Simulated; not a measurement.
# K4H4Si4, a composed functional: a self-consistent calculation at fixed positions

Program: an electronic-structure code (development build), plane waves with its own PAW datasets. The cell is a known structure type with other elements put in, at an estimated volume. It was generated, and needn't be a real material.

## Input

Lengths are in Å, energies in eV and positions fractional. Keys for the starting density, mixing and convergence are left out.

```yaml
crystal:
  lattice:
    - [6.211437, 0.0, 0.0]
    - [0.0, 4.147973, 0.0]
    - [-2.826998, 0.0, 7.617844]
  atoms:
    - { symbol: K, position: [0.764, 0.257, 0.059] }
    - { symbol: K, position: [0.736, 0.757, 0.441] }
    - { symbol: K, position: [0.236, 0.743, 0.941] }
    - { symbol: K, position: [0.264, 0.243, 0.559] }
    - { symbol: H, position: [0.306, 0.139, 0.237] }
    - { symbol: H, position: [0.194, 0.639, 0.263] }
    - { symbol: H, position: [0.694, 0.861, 0.763] }
    - { symbol: H, position: [0.806, 0.361, 0.737] }
    - { symbol: Si, position: [0.445, 0.264, 0.211] }
    - { symbol: Si, position: [0.055, 0.764, 0.289] }
    - { symbol: Si, position: [0.555, 0.736, 0.789] }
    - { symbol: Si, position: [0.945, 0.236, 0.711] }
kpoints:
  mp_grid: { grid: [3, 4, 3], shift: [0.0, 0.5, 0.0] }
magnetization:
  spin_polarized: false
scf:
  occupations: { method: fermi_dirac, width: 0.0108 }
  lower_state_search: "off"
hamiltonian:
  pseudopotentials: { kind: paw }
  xc: { exchange: rpw86, correlation: pbe }
basis:
  ecutwfc: 420
```

## Result

- Free energy: -8854.9005 eV per cell, -737.9084 eV per atom (its zero depends on the PAW datasets)
- Energy extrapolated to zero smearing: -8854.8981 eV per cell
- Valence electrons: 56
- k-points at the start of the run: 10
- Spin: not polarised

Electrons near each atom are the smooth valence density's integral over a sphere (radii in Å: K 1.40, H 0.66, Si 1.40). The spheres may overlap, only waves up to 11 Å⁻¹ are summed, and the values aren't ionic charges.

| Atom | Electrons |
|---|---|
| K 1 | 8.06 |
| K 2 | 8.06 |
| K 3 | 8.06 |
| K 4 | 8.06 |
| H 5 | 1.02 |
| H 6 | 1.02 |
| H 7 | 1.02 |
| H 8 | 1.02 |
| Si 9 | 3.79 |
| Si 10 | 3.79 |
| Si 11 | 3.79 |
| Si 12 | 3.79 |

Long-wave Fourier components of the smooth valence density, as its integral over the cell times exp(-iG·r), in electrons:

| h k l | d, Å | Re | Im |
|---|---|---|---|
| 1 0 -1 | 5.676 | -3.99 | 0.00 |
| 1 0 1 | 4.003 | 3.51 | 0.00 |
| 0 0 2 | 3.809 | 8.34 | 0.00 |
| 0 1 1 | 3.643 | -0.98 | 0.00 |
| 0 1 -1 | 3.643 | -0.98 | 0.00 |
| 1 1 0 | 3.378 | -0.15 | 0.00 |
| 1 -1 0 | 3.378 | -0.15 | 0.00 |
| 1 1 -1 | 3.349 | 14.2 | 0.00 |
| 1 -1 -1 | 3.349 | -14.2 | 0.00 |
| 2 0 0 | 2.912 | -18.4 | 0.00 |
| 1 1 1 | 2.880 | 21.3 | 0.00 |
| 1 -1 1 | 2.880 | -21.3 | 0.00 |
| 2 0 -2 | 2.838 | -18.1 | 0.00 |
| 1 1 -2 | 2.827 | 1.02 | 0.00 |

This state isn't known to be the ground state.
